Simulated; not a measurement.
# Ce2Pb6, PBE: a self-consistent calculation at fixed positions

Program: an electronic-structure code (development build), plane waves with its own PAW datasets. The cell is strained, with displaced atoms. It was generated, and needn't be a real material.

## Input

Lengths are in Å, energies in eV and positions fractional. Keys for the starting density, mixing and convergence are left out.

```yaml
crystal:
  lattice:
    - [9.402567, 0.225483, -0.047569]
    - [0.112741, 4.831396, -0.066065]
    - [-0.023785, -0.066065, 4.629728]
  atoms:
    - { symbol: Ce, position: [0.002184, 0.034036, 0.996995] }
    - { symbol: Ce, position: [0.478213, 0.966233, 0.966726] }
    - { symbol: Pb, position: [0.979444, 0.530983, 0.590086] }
    - { symbol: Pb, position: [0.478979, 0.608313, 0.490818] }
    - { symbol: Pb, position: [0.23016, 0.099989, 0.464656] }
    - { symbol: Pb, position: [0.743242, 0.045034, 0.543803] }
    - { symbol: Pb, position: [0.227403, 0.448401, 0.966912] }
    - { symbol: Pb, position: [0.752322, 0.474302, 0.922274] }
kpoints:
  mp_grid: { grid: [2, 4, 4], shift: [0.5, 0.0, 0.5] }
magnetization:
  spin_polarized: false
scf:
  occupations: { method: fermi_dirac }
  lower_state_search: "off"
hamiltonian:
  pseudopotentials: { kind: paw }
  xc: pbe
basis:
  ecutwfc: 420
```

## Result

- Free energy: -84587.7885 eV per cell, -10573.4736 eV per atom (its zero depends on the PAW datasets)
- Energy extrapolated to zero smearing: -84587.5727 eV per cell
- Valence electrons: 108
- k-points at the start of the run: 16
- Spin: not polarised

Electrons near each atom are the smooth valence density's integral over a sphere (radii in Å: Ce 1.40, Pb 1.40). The spheres may overlap, only waves up to 11 Å⁻¹ are summed, and the values aren't ionic charges.

| Atom | Electrons |
|---|---|
| Ce 1 | 9.51 |
| Ce 2 | 9.48 |
| Pb 3 | 12.31 |
| Pb 4 | 12.21 |
| Pb 5 | 12.26 |
| Pb 6 | 12.22 |
| Pb 7 | 12.29 |
| Pb 8 | 12.29 |

Long-wave Fourier components of the smooth valence density, as its integral over the cell times exp(-iG·r), in electrons:

| h k l | d, Å | Re | Im |
|---|---|---|---|
| 1 0 0 | 9.394 | 3.19 | -1.44 |
| 0 1 0 | 4.826 | -4.91 | -5.55 |
| 2 0 0 | 4.697 | -5.61 | 1.20 |
| 0 0 1 | 4.628 | -4.76 | 14.4 |
| 1 1 0 | 4.377 | -6.71 | -8.93 |
| 1 -1 0 | 4.213 | 0.98 | 8.21 |
| 1 0 -1 | 4.167 | 10.4 | -6.06 |
| 1 0 1 | 4.137 | -5.51 | 2.81 |
| 2 1 0 | 3.448 | -6.77 | 15.0 |
| 0 1 -1 | 3.387 | -5.47 | 4.19 |
| 2 0 -1 | 3.312 | -2.54 | -1.15 |
| 0 1 1 | 3.295 | -5.71 | -10.8 |
| 2 -1 0 | 3.289 | 1.52 | -20.1 |
| 2 0 1 | 3.282 | -5.01 | -2.96 |

This state isn't known to be the ground state.
